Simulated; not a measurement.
# YIn3Fe, r2SCAN0: a self-consistent calculation at fixed positions

Program: an electronic-structure code (development build), plane waves with its own PAW datasets. The cell is a known structure type with other elements put in, at an estimated volume. It was generated, and needn't be a real material.

## Input

Lengths are in Å, energies in eV and positions fractional. Keys for the starting density, mixing and convergence are left out.

```yaml
crystal:
  lattice:
    - [0.0, 4.579712, 0.0]
    - [4.579712, 0.0, 0.0]
    - [2.289856, 2.289856, -6.166668]
  atoms:
    - { symbol: "Y", position: [0.0, 0.0, 0.0], spin: 0.0 }
    - { symbol: In, position: [0.6108, 0.6108, 0.7784], spin: 0.0 }
    - { symbol: In, position: [0.3892, 0.3892, 0.2216], spin: 0.0 }
    - { symbol: In, position: [0.75, 0.25, 0.5], spin: 0.0 }
    - { symbol: Fe, position: [0.25, 0.75, 0.5], spin: 4.0 }
kpoints:
  mp_grid: { grid: [3, 3, 2], shift: [0, 0, 0] }
magnetization:
  spin_polarized: true
scf:
  occupations: { method: fermi_dirac }
hamiltonian:
  pseudopotentials: { kind: paw }
  xc: r2scan0
basis:
  ecutwfc: 500
```

## Result

The hybrid ran on the mesh above. Its free energy and density were then corrected to a 4×4×3 mesh, by adding the change that an r2SCAN run showed between the two meshes.

- Free energy: -25178.6807 eV per cell, -5035.7361 eV per atom (its zero depends on the PAW datasets)
- Valence electrons: 66
- Spin: collinear
- Total spin moment of the cell: about 3.0 μB

Electrons near each atom are the smooth valence density's integral over a sphere (radii in Å: Y 1.40, In 1.40, Fe 1.40). The spheres may overlap, only waves up to 11 Å⁻¹ are summed, and the values aren't ionic charges. The spin moments are the program's own, from other spheres that don't overlap.

| Atom | Electrons | Spin moment, μB |
|---|---|---|
| Y 1 | 8.58 | -0.08 |
| In 2 | 11.59 | -0.01 |
| In 3 | 11.58 | -0.02 |
| In 4 | 11.49 | -0.03 |
| Fe 5 | 15.05 | 3.16 |

Long-wave Fourier components of the smooth valence density, as its integral over the cell times exp(-iG·r), in electrons:

| h k l | d, Å | Re | Im |
|---|---|---|---|
| 0 0 1 | 6.167 | -13.0 | -0.02 |
| 0 1 0 | 4.293 | -7.87 | 3.68 |
| 0 1 1 | 4.293 | -7.83 | -3.70 |
| 1 0 0 | 4.293 | -7.86 | -3.66 |
| 1 0 1 | 4.293 | -7.84 | 3.67 |
| 1 1 1 | 3.238 | 1.63 | -0.03 |
| 1 -1 0 | 3.238 | 1.63 | 0.01 |
| 0 0 2 | 3.083 | 9.98 | -0.01 |
| 0 1 -1 | 3.059 | 12.8 | -3.74 |
| 1 0 -1 | 3.059 | 12.8 | 3.79 |
| 0 1 2 | 3.059 | 12.8 | 3.78 |
| 1 0 2 | 3.059 | 12.9 | -3.79 |
| 1 1 0 | 2.867 | 25.7 | 0.01 |
| 1 1 2 | 2.867 | 25.7 | 0.01 |

This state isn't known to be the ground state.
